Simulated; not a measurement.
# DyC2Ni, PBE with spin-orbit coupling: a self-consistent calculation at fixed positions

Program: an electronic-structure code (development build), plane waves with its own PAW datasets. The cell is strained, with displaced atoms. It was generated, and needn't be a real material.

## Input

Lengths are in Å, energies in eV and positions fractional. Keys for the starting density, mixing and convergence are left out.

```yaml
crystal:
  lattice:
    - [-3.631552, 0.00202, 0.122442]
    - [-0.102447, -2.311171, 2.980282]
    - [-0.105, 2.230208, 2.919875]
  atoms:
    - { symbol: Dy, position: [0.015506, 0.978333, 0.965418], spin: 5, spin_axis: [-0.57997, 0.20467, -0.78851] }
    - { symbol: C, position: [0.450602, 0.150635, 0.438131] }
    - { symbol: C, position: [0.458129, 0.465402, 0.079908] }
    - { symbol: Ni, position: [0.485636, 0.616893, 0.654368], spin: 2, spin_axis: [-0.57997, 0.20467, -0.78851] }
kpoints:
  mp_grid: { grid: [5, 5, 5], shift: [0.5, 0.5, 0.0] }
magnetization:
  noncollinear: true
  spin_orbit: true
scf:
  occupations: { method: fermi_dirac, width: 0.0232 }
hamiltonian:
  pseudopotentials: { kind: paw_fr }
  xc: pbe
basis:
  ecutwfc: 420
```

## Result

- Free energy: -16958.0398 eV per cell, -4239.5099 eV per atom (its zero depends on the PAW datasets)
- Energy extrapolated to zero smearing: -16958.0331 eV per cell
- Valence electrons: 46
- k-points at the start of the run: 125
- Spin: spinor wavefunctions
- Total spin moment of the cell: about (-3.9, -0.6, -2.4) μB

Electrons near each atom are the smooth valence density's integral over a sphere (radii in Å: Dy 1.40, C 1.06, Ni 1.38). The spheres may overlap, only waves up to 11 Å⁻¹ are summed, and the values aren't ionic charges. The spin moments are the program's own, under a smooth weight round each atom that overlaps its neighbours', so an atom can show some of a neighbour's spin and they needn't add up to the total.

| Atom | Electrons | Spin moment (x, y, z), μB |
|---|---|---|
| Dy 1 | 18.01 | -3.73, -0.56, -2.36 |
| C 2 | 3.95 | -0.01, 0.00, -0.01 |
| C 3 | 4.58 | -0.01, 0.00, -0.01 |
| Ni 4 | 19.03 | -0.02, -0.01, -0.01 |

Long-wave Fourier components of the smooth valence density, as its integral over the cell times exp(-iG·r), in electrons:

| h k l | d, Å | Re | Im |
|---|---|---|---|
| 0 1 0 | 3.643 | 2.11 | 8.98 |
| 1 0 0 | 3.625 | -5.81 | -4.33 |
| 0 0 1 | 3.549 | 5.34 | 12.8 |
| 0 1 1 | 2.944 | 5.60 | -7.22 |
| 1 1 0 | 2.623 | 21.6 | -5.10 |
| 1 0 1 | 2.593 | 18.7 | -6.69 |
| 1 -1 0 | 2.519 | 20.3 | 4.85 |
| 1 0 -1 | 2.483 | 16.6 | 5.99 |
| 1 1 1 | 2.366 | 13.9 | 14.0 |
| 0 1 -1 | 2.270 | 19.4 | 2.52 |
| 1 -1 -1 | 2.212 | 13.4 | -13.3 |
| 1 -1 1 | 1.926 | -0.84 | 2.04 |
| 1 1 -1 | 1.922 | -0.25 | -4.70 |
| 0 2 0 | 1.822 | 8.85 | -8.00 |

This state isn't known to be the ground state. An open f shell has many self-consistent states, and a run often ends in a higher one.
